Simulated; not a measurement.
# Ag3Ca3As3, PBE0: a self-consistent calculation at fixed positions

Program: an electronic-structure code (development build), plane waves with its own PAW datasets. The cell is strained, with displaced atoms. It was generated, and needn't be a real material.

## Input

Lengths are in Å, energies in eV and positions fractional. Keys for the starting density, mixing and convergence are left out.

```yaml
crystal:
  lattice:
    - [7.242011, 0.032832, 0.054399]
    - [-3.592572, 6.393664, -0.028771]
    - [0.032244, -0.001076, 4.254429]
  atoms:
    - { symbol: Ag, position: [0.2283, 0.006084, 0.013155] }
    - { symbol: Ag, position: [0.729461, 0.731932, 0.981887] }
    - { symbol: Ag, position: [0.987616, 0.244717, 0.009486] }
    - { symbol: Ca, position: [0.592379, 0.007235, 0.472799] }
    - { symbol: Ca, position: [0.375675, 0.39087, 0.49492] }
    - { symbol: Ca, position: [0.002018, 0.587434, 0.497526] }
    - { symbol: As, position: [0.324542, 0.665522, 0.004599] }
    - { symbol: As, position: [0.661296, 0.331519, 0.044121] }
    - { symbol: As, position: [0.976064, 0.005556, 0.540395] }
kpoints:
  mp_grid: { grid: [2, 2, 3], shift: [0, 0, 0] }
magnetization:
  spin_polarized: false
scf:
  occupations: { method: gaussian, width: 0.2445 }
hamiltonian:
  pseudopotentials: { kind: paw }
  xc: pbe0
basis:
  ecutwfc: 420
```

## Result

The hybrid ran on the mesh above. Its free energy and density were then corrected to a 3×3×4 mesh, by adding the change that a PBE run showed between the two meshes.

- Free energy: -42812.2636 eV per cell, -4756.9182 eV per atom (its zero depends on the PAW datasets)
- Valence electrons: 132
- k-points at the start of the run: 8
- Spin: not polarised

Electrons near each atom are the smooth valence density's integral over a sphere (radii in Å: Ag 1.40, Ca 1.40, As 1.40). The spheres may overlap, only waves up to 11 Å⁻¹ are summed, and the values aren't ionic charges.

| Atom | Electrons |
|---|---|
| Ag 1 | 18.04 |
| Ag 2 | 18.07 |
| Ag 3 | 18.13 |
| Ca 4 | 8.45 |
| Ca 5 | 8.43 |
| Ca 6 | 8.40 |
| As 7 | 14.12 |
| As 8 | 14.13 |
| As 9 | 14.16 |

Long-wave Fourier components of the smooth valence density, as the integral over the cell of the density times exp(-iG·r), in electrons:

| h k l | d, Å | Re | Im |
|---|---|---|---|
| 0 1 0 | 6.410 | 10.5 | -2.69 |
| 1 0 0 | 6.329 | 12.7 | 1.38 |
| 1 -1 0 | 6.281 | 12.7 | 3.31 |
| 0 0 1 | 4.254 | 36.8 | -2.64 |
| 1 1 0 | 3.695 | 13.2 | -15.7 |
| 1 -2 0 | 3.666 | 13.2 | -12.9 |
| 2 -1 0 | 3.621 | 9.07 | 15.4 |
| 1 0 1 | 3.552 | -4.26 | 3.98 |
| 0 1 -1 | 3.546 | 0.10 | -1.30 |
| 1 -1 1 | 3.544 | -4.32 | 4.51 |
| 0 1 1 | 3.543 | -9.70 | 3.21 |
| 1 0 -1 | 3.510 | -3.58 | -4.59 |
| 1 -1 -1 | 3.501 | 1.19 | -8.75 |
| 0 2 0 | 3.205 | -3.41 | -5.85 |

This state isn't known to be the ground state.
